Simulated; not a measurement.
# Sn2LaCo2, a composed functional: a self-consistent calculation at fixed positions

Program: an electronic-structure code (development build), plane waves with its own PAW datasets. The cell is a known structure type with other elements put in, then strained and with its atoms displaced. It was generated, and needn't be a real material.

## Input

Lengths are in Å, energies in eV and positions fractional. Keys for the starting density, mixing and convergence are left out.

```yaml
crystal:
  lattice:
    - [0.059731, 4.30932, -0.009061]
    - [4.34357, 0.059731, 0.024881]
    - [2.173233, 2.194874, -4.983702]
  atoms:
    - { symbol: Sn, position: [0.353947, 0.407421, 0.196292] }
    - { symbol: Sn, position: [0.604096, 0.66331, 0.727892] }
    - { symbol: La, position: [0.99604, 0.056097, 0.99811] }
    - { symbol: Co, position: [0.773951, 0.290749, 0.427598] }
    - { symbol: Co, position: [0.191291, 0.736848, 0.496571] }
kpoints:
  mp_grid: { grid: [3, 3, 2], shift: [0, 0, 0] }
magnetization:
  spin_polarized: false
scf:
  occupations: { method: fermi_dirac }
hamiltonian:
  pseudopotentials: { kind: paw }
  xc:
    exchange: pbe
    correlation: pbe
    exx: { coeff: 0.196, omega: 0.2 }
basis:
  ecutwfc: 420
```

## Result

The hybrid ran on the mesh above. Its free energy and density were then corrected to a 5×5×4 mesh, by adding the change that a PBE run showed between the two meshes.

- Free energy: -28555.9052 eV per cell, -5711.1810 eV per atom (its zero depends on the PAW datasets)
- Valence electrons: 73
- k-points at the start of the run: 10
- Spin: not polarised

Electrons near each atom are the smooth valence density's integral over a sphere (radii in Å: Sn 1.40, La 1.40, Co 1.39). The spheres may overlap, only waves up to 11 Å⁻¹ are summed, and the values aren't ionic charges.

| Atom | Electrons |
|---|---|
| Sn 1 | 12.87 |
| Sn 2 | 12.80 |
| La 3 | 8.27 |
| Co 4 | 16.85 |
| Co 5 | 16.80 |

Long-wave Fourier components of the smooth valence density, as its integral over the cell times exp(-iG·r), in electrons:

| h k l | d, Å | Re | Im |
|---|---|---|---|
| 0 0 1 | 4.991 | -19.3 | -6.39 |
| 0 1 0 | 3.999 | -12.9 | 1.41 |
| 0 1 1 | 3.965 | -11.5 | -2.45 |
| 1 0 1 | 3.962 | -9.68 | -5.82 |
| 1 0 0 | 3.949 | -0.77 | -0.91 |
| 1 1 1 | 3.101 | -3.90 | -5.36 |
| 1 -1 0 | 3.017 | -5.77 | 2.24 |
| 0 1 -1 | 2.656 | 19.8 | -8.15 |
| 1 1 0 | 2.640 | 24.0 | -0.47 |
| 1 0 2 | 2.639 | 6.22 | 2.44 |
| 1 1 2 | 2.628 | 26.4 | 11.6 |
| 1 0 -1 | 2.628 | 1.38 | 0.47 |
| 0 1 2 | 2.627 | 16.0 | 3.28 |
| 1 -1 1 | 2.595 | 24.7 | 11.5 |

This state isn't known to be the ground state.
